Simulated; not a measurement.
# Bi2Pt2Te2S3, PBE: a self-consistent calculation at fixed positions

Program: an electronic-structure code (development build), plane waves with its own PAW datasets. The cell is a known structure type with other elements put in, then strained and with its atoms displaced. It was generated, and needn't be a real material.

## Input

Lengths are in Å, energies in eV and positions fractional. Keys for the starting density, mixing and convergence are left out.

```yaml
crystal:
  lattice:
    - [2.050179, 3.483126, 0.075001]
    - [-2.027291, 3.469911, 0.039719]
    - [0.140393, 0.263559, 15.787273]
  atoms:
    - { symbol: Bi, position: [0.976267, 0.062444, 0.195098] }
    - { symbol: Bi, position: [0.027709, 0.9367, 0.812955] }
    - { symbol: Pt, position: [0.318276, 0.371764, 0.599792] }
    - { symbol: Pt, position: [0.596262, 0.680311, 0.3953] }
    - { symbol: Te, position: [0.344179, 0.334457, 0.910794] }
    - { symbol: Te, position: [0.683751, 0.647319, 0.094672] }
    - { symbol: S, position: [0.300816, 0.321845, 0.300473] }
    - { symbol: S, position: [0.720199, 0.67312, 0.707802] }
    - { symbol: S, position: [0.065152, 0.954088, 0.510456] }
kpoints:
  mp_grid: { grid: [5, 5, 2], shift: [0.0, 0.0, 0.0] }
magnetization:
  spin_polarized: false
scf:
  occupations: { method: fermi_dirac }
  lower_state_search: "off"
hamiltonian:
  pseudopotentials: { kind: paw }
  xc: pbe
basis:
  ecutwfc: 420
```

## Result

- Free energy: -66501.9661 eV per cell, -7389.1073 eV per atom (its zero depends on the PAW datasets)
- Energy extrapolated to zero smearing: -66501.8586 eV per cell
- Valence electrons: 116
- k-points at the start of the run: 26
- Spin: not polarised

Electrons near each atom are the smooth valence density's integral over a sphere (radii in Å: Bi 1.40, Pt 1.40, Te 1.40, S 1.32). The spheres may overlap, only waves up to 11 Å⁻¹ are summed, and the values aren't ionic charges.

| Atom | Electrons |
|---|---|
| Bi 1 | 12.90 |
| Bi 2 | 12.91 |
| Pt 3 | 16.59 |
| Pt 4 | 16.58 |
| Te 5 | 14.27 |
| Te 6 | 14.26 |
| S 7 | 5.21 |
| S 8 | 5.20 |
| S 9 | 5.04 |

Long-wave Fourier components of the smooth valence density, as its integral over the cell times exp(-iG·r), in electrons:

| h k l | d, Å | Re | Im |
|---|---|---|---|
| 0 0 1 | 15.779 | -0.71 | -0.68 |
| 0 0 2 | 7.889 | -2.19 | 0.66 |
| 0 0 3 | 5.260 | -12.1 | 2.60 |
| 0 0 4 | 3.945 | -29.4 | -1.72 |
| 1 0 0 | 3.526 | -6.19 | -4.70 |
| 0 1 0 | 3.507 | -8.57 | 2.53 |
| 1 1 0 | 3.475 | -0.37 | -0.71 |
| 1 0 1 | 3.465 | 25.1 | 8.08 |
| 0 1 1 | 3.425 | 14.4 | -4.06 |
| 0 1 -1 | 3.422 | -4.57 | -1.71 |
| 1 0 -1 | 3.418 | -9.99 | 2.43 |
| 1 1 1 | 3.417 | -22.0 | -0.12 |
| 1 1 -1 | 3.370 | 25.2 | 2.05 |
| 1 0 2 | 3.258 | -11.9 | -9.17 |

This state isn't known to be the ground state.
